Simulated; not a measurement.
# S4Mo2, PBEsol with spin-orbit coupling: a self-consistent calculation at fixed positions

Program: an electronic-structure code (development build), plane waves with its own PAW datasets. The cell is a known structure type with other elements put in, at an estimated volume. It was generated, and needn't be a real material.

## Input

Lengths are in Å, energies in eV and positions fractional. Keys for the starting density, mixing and convergence are left out.

```yaml
crystal:
  lattice:
    - [3.718332, 0.0, 0.0]
    - [0.0, 3.718332, 0.0]
    - [0.0, 0.0, 7.586307]
  atoms:
    - { symbol: S, position: [0.0, 0.0, 0.0] }
    - { symbol: S, position: [0.5, 0.5, 0.0] }
    - { symbol: S, position: [0.5, 0.0, 0.63] }
    - { symbol: S, position: [0.0, 0.5, 0.37] }
    - { symbol: Mo, position: [0.5, 0.0, 0.27], spin: 2, spin_axis: [0.0, 0.0, 1.0] }
    - { symbol: Mo, position: [0.0, 0.5, 0.73], spin: 2, spin_axis: [0.0, 0.0, 1.0] }
kpoints:
  mp_grid: { grid: [5, 5, 3], shift: [0.0, 0.0, 0.0] }
magnetization:
  noncollinear: true
  spin_orbit: true
scf:
  occupations: { method: fermi_dirac }
hamiltonian:
  pseudopotentials: { kind: paw_fr }
  xc: pbesol
basis:
  ecutwfc: 420
```

## Result

- Free energy: -13335.5522 eV per cell, -2222.5920 eV per atom (its zero depends on the PAW datasets)
- Energy extrapolated to zero smearing: -13335.4744 eV per cell
- Valence electrons: 52
- k-points at the start of the run: 12
- Spin: spinor wavefunctions
- Total spin moment of the cell: about (0.0, 0.0, 4.3) μB

Electrons near each atom are the smooth valence density's integral over a sphere (radii in Å: S 1.32, Mo 1.40). The spheres may overlap, only waves up to 11 Å⁻¹ are summed, and the values aren't ionic charges. The spin moments are the program's own, under a smooth weight round each atom that overlaps its neighbours', so an atom can show some of a neighbour's spin and they needn't add up to the total.

| Atom | Electrons | Spin moment (x, y, z), μB |
|---|---|---|
| S 1 | 5.24 | 0.00, 0.00, 0.05 |
| S 2 | 5.24 | 0.00, 0.00, 0.05 |
| S 3 | 5.24 | 0.00, 0.00, 0.03 |
| S 4 | 5.24 | 0.00, 0.00, 0.03 |
| Mo 5 | 12.28 | 0.00, 0.00, 1.51 |
| Mo 6 | 12.28 | 0.00, 0.00, 1.51 |

Long-wave Fourier components of the smooth valence density, as its integral over the cell times exp(-iG·r), in electrons:

| h k l | d, Å | Re | Im |
|---|---|---|---|
| 0 0 1 | 7.586 | 0.11 | 0.00 |
| 0 0 2 | 3.793 | -11.6 | 0.00 |
| 0 1 1 | 3.339 | 0.00 | -12.4 |
| 0 1 -1 | 3.339 | 0.00 | 12.4 |
| 1 0 1 | 3.339 | 0.00 | 12.4 |
| 1 0 -1 | 3.339 | 0.00 | -12.4 |
| 0 1 2 | 2.655 | 0.00 | -0.76 |
| 0 1 -2 | 2.655 | 0.00 | 0.76 |
| 1 0 2 | 2.655 | 0.00 | 0.76 |
| 1 0 -2 | 2.655 | 0.00 | -0.76 |
| 1 1 0 | 2.629 | -13.2 | 0.00 |
| 1 -1 0 | 2.629 | -13.2 | 0.00 |
| 0 0 3 | 2.529 | 10.8 | 0.00 |
| 1 1 1 | 2.484 | 7.30 | 0.00 |

This state isn't known to be the ground state.
